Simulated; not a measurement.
# Ge8Li8, r2SCAN: a self-consistent calculation at fixed positions

Program: an electronic-structure code (development build), plane waves with its own PAW datasets. The cell is disordered. It was generated, and needn't be a real material.

## Input

Lengths are in Å, energies in eV and positions fractional. Keys for the starting density, mixing and convergence are left out.

```yaml
crystal:
  lattice:
    - [7.514294, 0.42129, -1.284922]
    - [1.034593, 5.84009, 0.573734]
    - [0.180017, 0.529698, 6.706754]
  atoms:
    - { symbol: Ge, position: [0.911666, 0.456414, 0.504636] }
    - { symbol: Ge, position: [0.496196, 0.458974, 0.807228] }
    - { symbol: Ge, position: [0.364416, 0.874656, 0.586379] }
    - { symbol: Ge, position: [0.368306, 0.435597, 0.143654] }
    - { symbol: Ge, position: [0.521199, 0.222818, 0.520141] }
    - { symbol: Ge, position: [0.100548, 0.672765, 0.276344] }
    - { symbol: Ge, position: [0.752082, 0.81106, 0.644163] }
    - { symbol: Ge, position: [0.781036, 0.117501, 0.870069] }
    - { symbol: Li, position: [0.232966, 0.241945, 0.734363] }
    - { symbol: Li, position: [0.004692, 0.010563, 0.476755] }
    - { symbol: Li, position: [0.112593, 0.859248, 0.887107] }
    - { symbol: Li, position: [0.014443, 0.44624, 0.969394] }
    - { symbol: Li, position: [0.681122, 0.054247, 0.235054] }
    - { symbol: Li, position: [0.568111, 0.821168, 0.952518] }
    - { symbol: Li, position: [0.252118, 0.04585, 0.18984] }
    - { symbol: Li, position: [0.565268, 0.658404, 0.354518] }
kpoints:
  mp_grid: { grid: [3, 3, 3], shift: [0.0, 0.0, 0.0] }
magnetization:
  spin_polarized: false
scf:
  occupations: { method: fermi_dirac, width: 0.0482 }
  lower_state_search: "off"
hamiltonian:
  pseudopotentials: { kind: paw }
  xc: r2scan
basis:
  ecutwfc: 500
```

## Result

- Free energy: -36063.7423 eV per cell, -2253.9839 eV per atom (its zero depends on the PAW datasets)
- Energy extrapolated to zero smearing: -36063.7227 eV per cell
- Valence electrons: 136
- k-points at the start of the run: 14
- Spin: not polarised

Electrons near each atom are the smooth valence density's integral over a sphere (radii in Å: Ge 1.40, Li 1.40). The spheres may overlap, only waves up to 11 Å⁻¹ are summed, and the values aren't ionic charges.

| Atom | Electrons |
|---|---|
| Ge 1 | 12.81 |
| Ge 2 | 13.00 |
| Ge 3 | 13.00 |
| Ge 4 | 13.00 |
| Ge 5 | 13.03 |
| Ge 6 | 12.85 |
| Ge 7 | 12.99 |
| Ge 8 | 12.89 |
| Li 9 | 2.75 |
| Li 10 | 2.71 |
| Li 11 | 2.68 |
| Li 12 | 2.55 |
| Li 13 | 2.66 |
| Li 14 | 2.78 |
| Li 15 | 2.72 |
| Li 16 | 2.85 |

Long-wave Fourier components of the smooth valence density, as the integral over the cell of the density times exp(-iG·r), in electrons:

| h k l | d, Å | Re | Im |
|---|---|---|---|
| 1 0 0 | 7.343 | -17.4 | 4.17 |
| 0 0 1 | 6.514 | -21.4 | 15.3 |
| 0 1 0 | 5.694 | -10.2 | 0.57 |
| 1 0 -1 | 5.380 | 23.5 | 9.14 |
| 1 1 0 | 5.133 | 5.87 | 25.1 |
| 0 1 1 | 4.826 | -0.14 | 5.98 |
| 1 0 1 | 4.487 | -23.5 | -18.8 |
| 1 1 1 | 4.167 | 33.5 | 16.8 |
| 1 -1 0 | 4.054 | -6.41 | -2.06 |
| 1 -1 -1 | 3.912 | 25.7 | 10.4 |
| 1 1 -1 | 3.909 | 9.35 | 11.3 |
| 0 1 -1 | 3.895 | -8.94 | -22.1 |
| 2 0 0 | 3.672 | 7.71 | 15.4 |
| 2 1 0 | 3.489 | -17.7 | -17.0 |

This state isn't known to be the ground state.
